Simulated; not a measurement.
# Ni2O2, r2SCAN: a self-consistent calculation at fixed positions

Program: an electronic-structure code (development build), plane waves with its own PAW datasets. The cell is a known structure type with other elements put in, at an estimated volume. It was generated, and needn't be a real material.

## Input

Lengths are in Å, energies in eV and positions fractional. Keys for the starting density, mixing and convergence are left out.

```yaml
crystal:
  lattice:
    - [4.16869813, 2.08434907, 2.08434907]
    - [2.08434907, 4.16869813, 2.08434907]
    - [2.08434907, 2.08434907, 4.16869813]
  atoms:
    - { symbol: Ni, position: [0.0, 0.0, 0.0], spin: 2.0 }
    - { symbol: Ni, position: [0.5, 0.5, 0.5], spin: -2.0 }
    - { symbol: O, position: [0.25, 0.25, 0.25] }
    - { symbol: O, position: [0.75, 0.75, 0.75] }
kpoints:
  mp_grid: { grid: [7, 7, 7], shift: [0.0, 0.0, 0.0] }
magnetization:
  spin_polarized: true
scf:
  occupations: { method: fermi_dirac, width: 0.0661 }
hamiltonian:
  pseudopotentials: { kind: paw }
  xc: r2scan
basis:
  ecutwfc: 500
```

## Result

- Free energy: -12827.2154 eV per cell, -3206.8039 eV per atom (its zero depends on the PAW datasets)
- Energy extrapolated to zero smearing: -12827.2154 eV per cell
- Valence electrons: 48
- k-points at the start of the run: 44
- Spin: collinear
- Total spin moment of the cell: about 0.0 μB

Electrons near each atom are the smooth valence density's integral over a sphere (radii in Å: Ni 1.38, O 0.95). The spheres may overlap, only waves up to 11 Å⁻¹ are summed, and the values aren't ionic charges. The spin moments are the program's own, from other spheres that don't overlap.

| Atom | Electrons | Spin moment, μB |
|---|---|---|
| Ni 1 | 17.67 | 1.57 |
| Ni 2 | 17.67 | -1.57 |
| O 3 | 5.74 | 0.00 |
| O 4 | 5.74 | 0.00 |

Long-wave Fourier components of the smooth valence density, as its integral over the cell times exp(-iG·r), in electrons:

| h k l | d, Å | Re | Im |
|---|---|---|---|
| 2 2 2 | 2.407 | 16.4 | 0.00 |
| 0 1 1 | 2.407 | 16.4 | 0.00 |
| 1 0 1 | 2.407 | 16.4 | 0.00 |
| 1 1 0 | 2.407 | 16.4 | 0.00 |
| 2 1 1 | 2.084 | 28.1 | 0.00 |
| 1 2 1 | 2.084 | 28.1 | 0.00 |
| 1 1 2 | 2.084 | 28.1 | 0.00 |
| 3 2 3 | 1.474 | 18.9 | 0.00 |
| 3 3 2 | 1.474 | 18.9 | 0.00 |
| 2 3 3 | 1.474 | 18.9 | 0.00 |
| 1 0 -1 | 1.474 | 18.9 | 0.00 |
| 1 -1 0 | 1.474 | 18.9 | 0.00 |
| 0 1 -1 | 1.474 | 18.9 | 0.00 |
| 4 3 3 | 1.257 | 10.0 | 0.00 |

This state isn't known to be the ground state.
